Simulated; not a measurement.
# Ir2Ga2, HSE06: a self-consistent calculation at fixed positions

Program: an electronic-structure code (development build), plane waves with its own PAW datasets. The cell is strained, with displaced atoms. It was generated, and needn't be a real material.

## Input

Lengths are in Å, energies in eV and positions fractional. Keys for the starting density, mixing and convergence are left out.

```yaml
crystal:
  lattice:
    - [3.013102, 0.041244, -3.033388]
    - [0.07171, 2.98553, 0.030466]
    - [3.008394, 0.102176, 3.028679]
  atoms:
    - { symbol: Ir, position: [0.003021, 0.542314, 0.5327] }
    - { symbol: Ir, position: [0.544029, 0.543739, 0.004263] }
    - { symbol: Ga, position: [0.009499, 0.993596, 0.994871] }
    - { symbol: Ga, position: [0.490702, 0.961745, 0.510564] }
kpoints:
  mp_grid: { grid: [3, 4, 3], shift: [0, 0, 0] }
magnetization:
  spin_polarized: false
scf:
  occupations: { method: fermi_dirac, width: 0.0342 }
hamiltonian:
  pseudopotentials: { kind: paw }
  xc: hse06
basis:
  ecutwfc: 420
```

## Result

The hybrid ran on the mesh above. Its free energy and density were then corrected to a 4×6×4 mesh, by adding the change that a PBE run showed between the two meshes.

- Free energy: -31442.4613 eV per cell, -7860.6153 eV per atom (its zero depends on the PAW datasets)
- Valence electrons: 60
- k-points at the start of the run: 19
- Spin: not polarised

Electrons near each atom are the smooth valence density's integral over a sphere (radii in Å: Ir 1.40, Ga 1.40). The spheres may overlap, only waves up to 11 Å⁻¹ are summed, and the values aren't ionic charges.

| Atom | Electrons |
|---|---|
| Ir 1 | 16.29 |
| Ir 2 | 16.28 |
| Ga 3 | 12.67 |
| Ga 4 | 12.63 |

Long-wave Fourier components of the smooth valence density, as its integral over the cell times exp(-iG·r), in electrons:

| h k l | d, Å | Re | Im |
|---|---|---|---|
| 1 0 0 | 4.275 | 0.50 | 2.06 |
| 0 0 1 | 4.265 | 0.29 | 3.37 |
| 1 0 -1 | 3.031 | -1.56 | 0.94 |
| 1 0 1 | 3.008 | -1.15 | 4.96 |
| 0 1 0 | 2.982 | -1.33 | 7.93 |
| 0 1 1 | 2.502 | -0.43 | -2.11 |
| 1 1 0 | 2.469 | -0.51 | -4.48 |
| 1 -1 0 | 2.424 | 0.33 | -1.24 |
| 0 1 -1 | 2.391 | 0.60 | -0.92 |
| 1 1 1 | 2.171 | 25.8 | -4.86 |
| 1 -1 -1 | 2.148 | 26.8 | 1.16 |
| 2 0 0 | 2.137 | 26.2 | -3.59 |
| 0 0 2 | 2.132 | 26.6 | -3.36 |
| 1 1 -1 | 2.104 | 25.5 | -1.39 |

This state isn't known to be the ground state.
